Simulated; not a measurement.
# Ni2GaNb, LDA: a self-consistent calculation at fixed positions

Program: an electronic-structure code (development build), plane waves with its own PAW datasets. The cell is a known structure type with other elements put in, then strained and with its atoms displaced. It was generated, and needn't be a real material.

## Input

Lengths are in Å, energies in eV and positions fractional. Keys for the starting density, mixing and convergence are left out.

```yaml
crystal:
  lattice:
    - [0.04833, 2.896816, 2.906068]
    - [2.989233, -0.036072, 2.990469]
    - [2.961096, 2.953081, -0.007935]
  atoms:
    - { symbol: Ni, position: [0.242782, 0.265662, 0.217475] }
    - { symbol: Ni, position: [0.752232, 0.773646, 0.724462] }
    - { symbol: Ga, position: [0.948662, 0.054137, 0.033129] }
    - { symbol: Nb, position: [0.471302, 0.5265, 0.484867] }
kpoints:
  mp_grid: { grid: [5, 5, 5], shift: [0.5, 0.5, 0.5] }
magnetization:
  spin_polarized: false
scf:
  occupations: { method: fermi_dirac, width: 0.0976 }
  lower_state_search: "off"
hamiltonian:
  pseudopotentials: { kind: paw }
  xc: lda
basis:
  ecutwfc: 420
```

## Result

- Free energy: -19697.5898 eV per cell, -4924.3975 eV per atom (its zero depends on the PAW datasets)
- Energy extrapolated to zero smearing: -19697.5551 eV per cell
- Valence electrons: 62
- k-points at the start of the run: 63
- Spin: not polarised

Electrons near each atom are the smooth valence density's integral over a sphere (radii in Å: Ni 1.38, Ga 1.40, Nb 1.40). The spheres may overlap, only waves up to 11 Å⁻¹ are summed, and the values aren't ionic charges.

| Atom | Electrons |
|---|---|
| Ni 1 | 18.10 |
| Ni 2 | 18.10 |
| Ga 3 | 12.56 |
| Nb 4 | 11.65 |

Long-wave Fourier components of the smooth valence density, as the integral over the cell of the density times exp(-iG·r), in electrons:

| h k l | d, Å | Re | Im |
|---|---|---|---|
| 0 1 0 | 3.462 | 2.24 | -2.07 |
| 0 0 1 | 3.418 | 2.45 | -2.65 |
| 1 1 1 | 3.406 | -0.40 | -3.19 |
| 1 0 0 | 3.332 | 2.55 | 1.71 |
| 1 1 0 | 2.950 | -11.2 | 2.87 |
| 0 1 1 | 2.950 | -12.7 | -6.82 |
| 1 0 1 | 2.942 | -11.2 | -2.48 |
| 0 1 -1 | 2.117 | 32.0 | -8.61 |
| 1 2 1 | 2.114 | 31.9 | -5.17 |
| 1 1 2 | 2.091 | 31.3 | 3.29 |
| 1 -1 0 | 2.075 | 30.6 | 8.69 |
| 1 0 -1 | 2.059 | 31.1 | 0.34 |
| 2 1 1 | 2.051 | 31.8 | 3.68 |
| 1 2 0 | 1.806 | 1.51 | -1.43 |

This state isn't known to be the ground state. Spin polarisation was switched off, and a magnetic state may lie much lower.
